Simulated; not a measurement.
# I, PBE: a self-consistent calculation at fixed positions

Program: an electronic-structure code (development build), plane waves with its own PAW datasets. The system is an isolated atom, molecule or cluster in a periodic box.

## Input

Lengths are in Å, energies in eV and positions fractional. Keys for the starting density, mixing and convergence are left out.

```yaml
crystal:
  lattice:
    - [8.63619, 0.0, 0.0]
    - [0.0, 8.28514, 0.0]
    - [0.0, 0.0, 10.469636]
  atoms:
    - { symbol: I, position: [0.058893, 0.568613, 0.663924] }
kpoints:
  mp_grid: { grid: [1, 1, 1], shift: [0.0, 0.0, 0.0] }
magnetization:
  spin_polarized: false
scf:
  occupations: { method: fermi_dirac }
  lower_state_search: "off"
hamiltonian:
  pseudopotentials: { kind: paw }
  xc: pbe
basis:
  ecutwfc: 420
```

## Result

- Free energy: -7511.6667 eV per cell, -7511.6667 eV per atom (its zero depends on the PAW datasets)
- Energy extrapolated to zero smearing: -7511.5315 eV per cell
- Valence electrons: 17
- k-points at the start of the run: 1
- Spin: not polarised

Electrons near each atom are the smooth valence density's integral over a sphere (radii in Å: I 1.40). The spheres may overlap, only waves up to 11 Å⁻¹ are summed, and the values aren't ionic charges.

| Atom | Electrons |
|---|---|
| I 1 | 14.88 |

Long-wave Fourier components of the smooth valence density, as its integral over the cell times exp(-iG·r), in electrons:

| h k l | d, Å | Re | Im |
|---|---|---|---|
| 0 0 1 | 10.470 | -8.30 | 13.8 |
| 1 0 0 | 8.636 | 14.7 | -5.70 |
| 0 1 0 | 8.285 | -14.2 | 6.54 |
| 1 0 1 | 6.662 | -2.55 | 14.8 |
| 1 0 -1 | 6.662 | -11.8 | -9.19 |
| 0 1 1 | 6.497 | 1.63 | -14.8 |
| 0 1 -1 | 6.497 | 12.3 | 8.40 |
| 1 1 0 | 5.979 | -10.1 | 10.5 |
| 1 -1 0 | 5.979 | -14.5 | -0.89 |
| 0 0 2 | 5.235 | -6.55 | -12.3 |
| 1 1 1 | 5.192 | -3.58 | -13.4 |
| 1 1 -1 | 5.192 | 13.5 | 3.15 |
| 1 -1 1 | 5.192 | 7.88 | -11.5 |
| 1 -1 -1 | 5.192 | 6.42 | 12.3 |

This state isn't known to be the ground state.
